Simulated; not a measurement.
# H2Ir2NiEr, r2SCAN: a self-consistent calculation at fixed positions

Program: an electronic-structure code (development build), plane waves with its own PAW datasets. The cell is a stack of two films. It was generated, and needn't be a real material.

## Input

Lengths are in Å, energies in eV and positions fractional. Keys for the starting density, mixing and convergence are left out.

```yaml
crystal:
  lattice:
    - [2.981706, -0.062053, -0.115778]
    - [-0.754713, 3.514, 0.081259]
    - [-0.241248, 0.098086, 6.633184]
  atoms:
    - { symbol: H, position: [0.873295, 0.600398, 0.071351] }
    - { symbol: H, position: [0.547795, 0.974712, 0.303425] }
    - { symbol: Ir, position: [0.214237, 0.308286, 0.167346] }
    - { symbol: Ir, position: [0.892123, 0.662891, 0.383667] }
    - { symbol: Ni, position: [0.898809, 0.699093, 0.726866] }
    - { symbol: Er, position: [0.386778, 0.186044, 0.703205] }
kpoints:
  mp_grid: { grid: [6, 5, 3], shift: [0.5, 0.5, 0.5] }
magnetization:
  spin_polarized: false
scf:
  occupations: { method: gaussian, width: 0.0172 }
  lower_state_search: standard
hamiltonian:
  pseudopotentials: { kind: paw }
  xc: r2scan
basis:
  ecutwfc: 500
```

## Result

- Free energy: -41865.7484 eV per cell, -6977.6247 eV per atom (its zero depends on the PAW datasets)
- Energy extrapolated to zero smearing: -41865.7470 eV per cell
- Valence electrons: 76
- k-points at the start of the run: 45
- Spin: not polarised

Electrons near each atom are the smooth valence density's integral over a sphere (radii in Å: H 0.66, Ir 1.40, Ni 1.38, Er 1.40). The spheres may overlap, only waves up to 11 Å⁻¹ are summed, and the values aren't ionic charges.

| Atom | Electrons |
|---|---|
| H 1 | 0.66 |
| H 2 | 0.69 |
| Ir 3 | 16.29 |
| Ir 4 | 16.46 |
| Ni 5 | 19.07 |
| Er 6 | 21.08 |

Long-wave Fourier components of the smooth valence density, as its integral over the cell times exp(-iG·r), in electrons:

| h k l | d, Å | Re | Im |
|---|---|---|---|
| 0 0 1 | 6.617 | -11.5 | 11.3 |
| 0 1 0 | 3.497 | -8.25 | -1.19 |
| 0 0 2 | 3.308 | -30.9 | -11.5 |
| 0 1 1 | 3.128 | -1.75 | -1.31 |
| 0 1 -1 | 3.056 | 2.55 | -16.3 |
| 1 0 0 | 2.897 | 9.56 | -4.06 |
| 1 0 -1 | 2.722 | 0.44 | -1.25 |
| 1 0 1 | 2.591 | -4.60 | -11.6 |
| 1 -1 0 | 2.533 | 15.2 | -27.8 |
| 0 1 2 | 2.438 | -15.8 | 0.53 |
| 1 -1 -1 | 2.431 | -20.6 | 11.1 |
| 0 1 -2 | 2.370 | 15.0 | 5.29 |
| 1 -1 1 | 2.306 | 21.3 | 13.5 |
| 1 0 -2 | 2.256 | 11.0 | -1.88 |

This state isn't known to be the ground state.
